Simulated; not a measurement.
# Os7LiAs16, a composed functional: a self-consistent calculation at fixed positions

Program: an electronic-structure code (development build), plane waves with its own PAW datasets. The cell is a crystal's, with a point defect. It was generated, and needn't be a real material.

## Input

Lengths are in Å, energies in eV and positions fractional. Keys for the starting density, mixing and convergence are left out.

```yaml
crystal:
  lattice:
    - [11.052068, -0.011397, -0.038775]
    - [-0.017312, 6.076364, 3.039262]
    - [-0.021587, 0.079294, 5.915603]
  atoms:
    - { symbol: Os, position: [0.002319, 0.001908, 0.994014] }
    - { symbol: Os, position: [0.014635, 0.997405, 0.485231] }
    - { symbol: Li, position: [0.498641, 0.984745, 0.020242] }
    - { symbol: Os, position: [0.500859, 0.993483, 0.503238] }
    - { symbol: Os, position: [0.246129, 0.499686, 0.008917] }
    - { symbol: Os, position: [0.255009, 0.503432, 0.489042] }
    - { symbol: Os, position: [0.759862, 0.497645, 0.007786] }
    - { symbol: Os, position: [0.747842, 0.495479, 0.49745] }
    - { symbol: As, position: [0.081958, 0.369267, 0.313569] }
    - { symbol: As, position: [0.080615, 0.381694, 0.797917] }
    - { symbol: As, position: [0.572368, 0.382826, 0.314777] }
    - { symbol: As, position: [0.591132, 0.371471, 0.803651] }
    - { symbol: As, position: [0.414844, 0.637399, 0.16375] }
    - { symbol: As, position: [0.410382, 0.626301, 0.690787] }
    - { symbol: As, position: [0.909674, 0.650455, 0.159404] }
    - { symbol: As, position: [0.910659, 0.64133, 0.674969] }
    - { symbol: As, position: [0.32665, 0.146896, 0.178436] }
    - { symbol: As, position: [0.333865, 0.117165, 0.68485] }
    - { symbol: As, position: [0.839739, 0.143447, 0.182] }
    - { symbol: As, position: [0.829823, 0.144941, 0.693721] }
    - { symbol: As, position: [0.164982, 0.873299, 0.305374] }
    - { symbol: As, position: [0.16027, 0.879592, 0.808797] }
    - { symbol: As, position: [0.653631, 0.868086, 0.317173] }
    - { symbol: As, position: [0.667125, 0.880872, 0.797107] }
kpoints:
  mp_grid: { grid: [2, 3, 4], shift: [0.5, 0.0, 0.5] }
magnetization:
  spin_polarized: false
scf:
  occupations: { method: cold, width: 0.0255 }
  lower_state_search: "off"
hamiltonian:
  pseudopotentials: { kind: paw }
  xc:
    exchange: { pbe: { weight: 1.0, kappa: 1.193, mu: 0.1835 } }
    correlation: pbe
basis:
  ecutwfc: 420
```

## Result

- Free energy: -157012.8499 eV per cell, -6542.2021 eV per atom (its zero depends on the PAW datasets)
- Energy extrapolated to zero smearing: -157012.8497 eV per cell
- Valence electrons: 355
- k-points at the start of the run: 12
- Spin: not polarised

Electrons near each atom are the smooth valence density's integral over a sphere (radii in Å: Os 1.40, Li 1.40, As 1.40). The spheres may overlap, only waves up to 11 Å⁻¹ are summed, and the values aren't ionic charges.

| Atom | Electrons |
|---|---|
| Os 1 | 15.28 |
| Os 2 | 15.30 |
| Li 3 | 3.47 |
| Os 4 | 15.19 |
| Os 5 | 15.28 |
| Os 6 | 15.15 |
| Os 7 | 15.25 |
| Os 8 | 15.28 |
| As 9 | 14.44 |
| As 10 | 14.35 |
| As 11 | 14.36 |
| As 12 | 14.25 |
| As 13 | 14.41 |
| As 14 | 14.42 |
| As 15 | 14.52 |
| As 16 | 14.43 |
| As 17 | 14.33 |
| As 18 | 14.27 |
| As 19 | 14.40 |
| As 20 | 14.42 |
| As 21 | 14.57 |
| As 22 | 14.59 |
| As 23 | 14.26 |
| As 24 | 14.28 |

Long-wave Fourier components of the smooth valence density, as the integral over the cell of the density times exp(-iG·r), in electrons:

| h k l | d, Å | Re | Im |
|---|---|---|---|
| 1 0 0 | 11.052 | 13.2 | -1.84 |
| 0 1 0 | 6.035 | -11.2 | 0.97 |
| 2 0 0 | 5.526 | -10.4 | -0.98 |
| 0 1 1 | 5.368 | -11.1 | 2.69 |
| 1 -1 0 | 5.301 | 10.8 | -1.07 |
| 1 1 0 | 5.292 | 12.0 | -3.93 |
| 0 0 1 | 5.255 | -9.53 | 0.06 |
| 1 -1 -1 | 4.843 | 8.04 | 6.43 |
| 1 1 1 | 4.815 | 10.4 | 1.21 |
| 1 0 -1 | 4.756 | 16.8 | 0.28 |
| 1 0 1 | 4.736 | 9.53 | -0.04 |
| 2 -1 0 | 4.080 | 22.3 | -9.80 |
| 2 1 0 | 4.072 | 22.4 | -2.73 |
| 2 -1 -1 | 3.865 | -7.18 | -1.27 |

This state isn't known to be the ground state.
